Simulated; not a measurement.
# Tl2Au2As2Se6, revPBE: a self-consistent calculation at fixed positions

Program: an electronic-structure code (development build), plane waves with its own PAW datasets. The cell is a known structure type with other elements put in, at an estimated volume, with no exact symmetry. It was generated, and needn't be a real material.

## Input

Lengths are in Å, energies in eV and positions fractional. Keys for the starting density, mixing and convergence are left out.

```yaml
crystal:
  lattice:
    - [5.9432329, 3.55344622, -0.07675654]
    - [6.0677612, -3.76610447, -0.1568355]
    - [-1.70085205, -3.70650327, -7.14500261]
  atoms:
    - { symbol: Tl, position: [0.059681, 0.295868, 0.793283] }
    - { symbol: Tl, position: [0.958931, 0.727259, 0.244608] }
    - { symbol: Au, position: [0.275956, 0.725429, 0.007721] }
    - { symbol: Au, position: [0.74614, 0.239119, 0.989249] }
    - { symbol: As, position: [0.360078, 0.046911, 0.356306] }
    - { symbol: As, position: [0.641287, 0.979218, 0.651997] }
    - { symbol: Se, position: [0.421845, 0.217006, 0.189996] }
    - { symbol: Se, position: [0.573294, 0.786246, 0.796579] }
    - { symbol: Se, position: [0.983635, 0.812149, 0.672451] }
    - { symbol: Se, position: [0.50829, 0.66542, 0.29657] }
    - { symbol: Se, position: [0.003343, 0.178885, 0.296974] }
    - { symbol: Se, position: [0.462045, 0.327932, 0.654551] }
kpoints:
  mp_grid: { grid: [4, 3, 3], shift: [0.5, 0.5, 0.0] }
magnetization:
  spin_polarized: false
scf:
  occupations: { method: fermi_dirac }
  lower_state_search: "off"
hamiltonian:
  pseudopotentials: { kind: paw }
  xc: revpbe
basis:
  ecutwfc: 420
```

## Result

- Free energy: -91785.7664 eV per cell, -7648.8139 eV per atom (its zero depends on the PAW datasets)
- Energy extrapolated to zero smearing: -91785.7582 eV per cell
- Valence electrons: 190
- k-points at the start of the run: 18
- Spin: not polarised

Electrons near each atom are the smooth valence density's integral over a sphere (radii in Å: Tl 1.40, Au 1.40, As 1.40, Se 1.40). The spheres may overlap, only waves up to 11 Å⁻¹ are summed, and the values aren't ionic charges.

| Atom | Electrons |
|---|---|
| Tl 1 | 11.15 |
| Tl 2 | 11.13 |
| Au 3 | 18.10 |
| Au 4 | 17.94 |
| As 5 | 15.11 |
| As 6 | 15.24 |
| Se 7 | 15.34 |
| Se 8 | 15.28 |
| Se 9 | 15.45 |
| Se 10 | 15.36 |
| Se 11 | 15.60 |
| Se 12 | 15.19 |

Long-wave Fourier components of the smooth valence density, as its integral over the cell times exp(-iG·r), in electrons:

| h k l | d, Å | Re | Im |
|---|---|---|---|
| 0 0 1 | 7.137 | 7.45 | -2.32 |
| 0 1 0 | 6.005 | 23.6 | -1.91 |
| 1 0 -1 | 5.900 | 24.9 | 0.28 |
| 1 1 0 | 5.854 | 3.47 | 6.22 |
| 0 1 1 | 5.569 | -24.0 | -0.87 |
| 1 0 0 | 5.356 | -24.3 | -2.63 |
| 1 1 -1 | 5.118 | 50.5 | -0.49 |
| 1 1 1 | 4.101 | 4.90 | -12.2 |
| 1 0 -2 | 4.021 | -5.45 | -6.59 |
| 0 1 -1 | 4.000 | -1.97 | -1.15 |
| 1 -1 -1 | 3.658 | -12.1 | 13.1 |
| 0 1 2 | 3.627 | -10.8 | -4.46 |
| 0 0 2 | 3.568 | -44.6 | -4.94 |
| 1 2 0 | 3.558 | -17.8 | 6.05 |

This state isn't known to be the ground state.
